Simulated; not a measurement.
# K4I3Br, r2SCAN with spin-orbit coupling: a self-consistent calculation at fixed positions

Program: an electronic-structure code (development build), plane waves with its own PAW datasets. The cell is a known structure type with other elements put in, at an estimated volume. It was generated, and needn't be a real material.

## Input

Lengths are in Å, energies in eV and positions fractional. Keys for the starting density, mixing and convergence are left out.

```yaml
crystal:
  lattice:
    - [7.003507, 0.0, 0.0]
    - [0.0, 7.003507, 0.0]
    - [0.0, 0.0, 7.003507]
  atoms:
    - { symbol: K, position: [0.0, 0.0, 0.0] }
    - { symbol: K, position: [0.5, 0.5, 0.0] }
    - { symbol: K, position: [0.5, 0.0, 0.5] }
    - { symbol: K, position: [0.0, 0.5, 0.5] }
    - { symbol: I, position: [0.0, 0.5, 0.0] }
    - { symbol: I, position: [0.0, 0.0, 0.5] }
    - { symbol: I, position: [0.5, 0.0, 0.0] }
    - { symbol: Br, position: [0.5, 0.5, 0.5] }
kpoints:
  mp_grid: { grid: [3, 3, 3], shift: [0.5, 0.5, 0.5] }
magnetization:
  noncollinear: true
  spin_orbit: true
scf:
  occupations: { method: fermi_dirac }
hamiltonian:
  pseudopotentials: { kind: paw_fr }
  xc: r2scan
basis:
  ecutwfc: 500
```

## Result

- Free energy: -31519.4654 eV per cell, -3939.9332 eV per atom (its zero depends on the PAW datasets)
- Energy extrapolated to zero smearing: -31519.4654 eV per cell
- Valence electrons: 94
- k-points at the start of the run: 4
- Spin: spinor wavefunctions, with every site's spin moment under 0.01 μB

Electrons near each atom are the smooth valence density's integral over a sphere (radii in Å: K 1.40, I 1.40, Br 1.40). The spheres may overlap, only waves up to 11 Å⁻¹ are summed, and the values aren't ionic charges.

| Atom | Electrons |
|---|---|
| K 1 | 7.83 |
| K 2 | 7.81 |
| K 3 | 7.81 |
| K 4 | 7.81 |
| I 5 | 15.16 |
| I 6 | 15.16 |
| I 7 | 15.16 |
| Br 8 | 6.09 |

Long-wave Fourier components of the smooth valence density, as its integral over the cell times exp(-iG·r), in electrons:

| h k l | d, Å | Re | Im |
|---|---|---|---|
| 0 0 1 | 7.003 | 9.24 | 0.00 |
| 0 1 0 | 7.003 | 9.24 | 0.00 |
| 1 0 0 | 7.003 | 9.24 | 0.00 |
| 0 1 1 | 4.952 | -8.63 | 0.00 |
| 0 1 -1 | 4.952 | -8.63 | 0.00 |
| 1 0 1 | 4.952 | -8.63 | 0.00 |
| 1 0 -1 | 4.952 | -8.63 | 0.00 |
| 1 1 0 | 4.952 | -8.63 | 0.00 |
| 1 -1 0 | 4.952 | -8.63 | 0.00 |
| 1 1 1 | 4.043 | -17.3 | 0.00 |
| 1 1 -1 | 4.043 | -17.3 | 0.00 |
| 1 -1 1 | 4.043 | -17.3 | 0.00 |
| 1 -1 -1 | 4.043 | -17.3 | 0.00 |
| 0 0 2 | 3.502 | 61.0 | 0.00 |

This state isn't known to be the ground state.
